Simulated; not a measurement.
# SeTh, r2SCAN: a self-consistent calculation at fixed positions

Program: an electronic-structure code (development build), plane waves with its own PAW datasets. The cell is a known structure type with other elements put in, at an estimated volume. It was generated, and needn't be a real material.

## Input

Lengths are in Å, energies in eV and positions fractional. Keys for the starting density, mixing and convergence are left out.

```yaml
crystal:
  lattice:
    - [0.0, 2.932929, 2.932929]
    - [2.932929, 0.0, 2.932929]
    - [2.932929, 2.932929, 0.0]
  atoms:
    - { symbol: Se, position: [0.0, 0.0, 0.0] }
    - { symbol: Th, position: [0.5, 0.5, 0.5] }
kpoints:
  mp_grid: { grid: [5, 5, 5], shift: [0.0, 0.0, 0.0] }
magnetization:
  spin_polarized: false
scf:
  occupations: { method: fermi_dirac, width: 0.0282 }
  lower_state_search: "off"
hamiltonian:
  pseudopotentials: { kind: paw }
  xc: r2scan
basis:
  ecutwfc: 500
```

## Result

- Free energy: -18726.0428 eV per cell, -9363.0214 eV per atom (its zero depends on the PAW datasets)
- Energy extrapolated to zero smearing: -18726.0373 eV per cell
- Valence electrons: 28
- k-points at the start of the run: 10
- Spin: not polarised

Electrons near each atom are the smooth valence density's integral over a sphere (radii in Å: Se 1.40, Th 1.40). The spheres may overlap, only waves up to 11 Å⁻¹ are summed, and the values aren't ionic charges.

| Atom | Electrons |
|---|---|
| Se 1 | 15.41 |
| Th 2 | 8.64 |

Long-wave Fourier components of the smooth valence density, as its integral over the cell times exp(-iG·r), in electrons:

| h k l | d, Å | Re | Im |
|---|---|---|---|
| 0 1 0 | 3.387 | 6.98 | 0.00 |
| 1 0 0 | 3.387 | 6.98 | 0.00 |
| 1 1 1 | 3.387 | 6.98 | 0.00 |
| 0 0 1 | 3.387 | 6.98 | 0.00 |
| 0 1 1 | 2.933 | 14.3 | 0.00 |
| 1 0 1 | 2.933 | 14.3 | 0.00 |
| 1 1 0 | 2.933 | 14.3 | 0.00 |
| 1 1 2 | 2.074 | 9.33 | 0.00 |
| 1 2 1 | 2.074 | 9.33 | 0.00 |
| 1 -1 0 | 2.074 | 9.33 | 0.00 |
| 2 1 1 | 2.074 | 9.33 | 0.00 |
| 0 1 -1 | 2.074 | 9.33 | 0.00 |
| 1 0 -1 | 2.074 | 9.33 | 0.00 |
| 2 2 1 | 1.769 | 6.35 | 0.00 |

This state isn't known to be the ground state.
